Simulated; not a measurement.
# P2Sr2Cu2, r2SCAN: a self-consistent calculation at fixed positions

Program: an electronic-structure code (development build), plane waves with its own PAW datasets. The cell is a known structure type with other elements put in, then strained and with its atoms displaced. It was generated, and needn't be a real material.

## Input

Lengths are in Å, energies in eV and positions fractional. Keys for the starting density, mixing and convergence are left out.

```yaml
crystal:
  lattice:
    - [4.139898, 0.014768, 0.00875]
    - [-2.05716, 3.632052, -0.015282]
    - [0.016333, -0.02351, 7.916876]
  atoms:
    - { symbol: P, position: [0.316979, 0.684195, 0.239381] }
    - { symbol: P, position: [0.688826, 0.316372, 0.756165] }
    - { symbol: Sr, position: [0.028904, 0.039639, 0.99676] }
    - { symbol: Sr, position: [0.994183, 0.994906, 0.506789] }
    - { symbol: Cu, position: [0.330458, 0.63012, 0.744102] }
    - { symbol: Cu, position: [0.666007, 0.283739, 0.25428] }
kpoints:
  mp_grid: { grid: [5, 5, 3], shift: [0.5, 0.0, 0.5] }
magnetization:
  spin_polarized: false
scf:
  occupations: { method: fermi_dirac, width: 0.0234 }
  lower_state_search: "off"
hamiltonian:
  pseudopotentials: { kind: paw }
  xc: r2scan
basis:
  ecutwfc: 500
```

## Result

- Free energy: -21896.2030 eV per cell, -3649.3672 eV per atom (its zero depends on the PAW datasets)
- Energy extrapolated to zero smearing: -21896.2030 eV per cell
- Valence electrons: 68
- k-points at the start of the run: 38
- Spin: not polarised

Electrons near each atom are the smooth valence density's integral over a sphere (radii in Å: P 1.39, Sr 1.40, Cu 1.40). The spheres may overlap, only waves up to 11 Å⁻¹ are summed, and the values aren't ionic charges.

| Atom | Electrons |
|---|---|
| P 1 | 4.71 |
| P 2 | 4.67 |
| Sr 3 | 8.14 |
| Sr 4 | 8.13 |
| Cu 5 | 18.70 |
| Cu 6 | 18.74 |

Long-wave Fourier components of the smooth valence density, as the integral over the cell of the density times exp(-iG·r), in electrons:

| h k l | d, Å | Re | Im |
|---|---|---|---|
| 0 0 1 | 7.917 | -0.68 | 0.53 |
| 0 0 2 | 3.958 | -25.9 | -0.77 |
| 0 1 0 | 3.639 | -4.99 | -5.14 |
| 1 0 0 | 3.610 | -6.35 | -0.96 |
| 1 -1 0 | 3.587 | -8.71 | 4.83 |
| 0 1 -1 | 3.314 | 22.0 | 5.52 |
| 0 1 1 | 3.299 | -21.5 | -8.29 |
| 1 0 1 | 3.285 | 22.6 | -0.34 |
| 1 0 -1 | 3.283 | -22.0 | -1.73 |
| 1 -1 1 | 3.276 | -21.1 | 6.91 |
| 1 -1 -1 | 3.260 | 21.7 | -6.68 |
| 0 1 -2 | 2.687 | 19.5 | 2.20 |
| 0 1 2 | 2.671 | 23.0 | 3.01 |
| 1 0 2 | 2.668 | 20.7 | -0.48 |

This state isn't known to be the ground state.
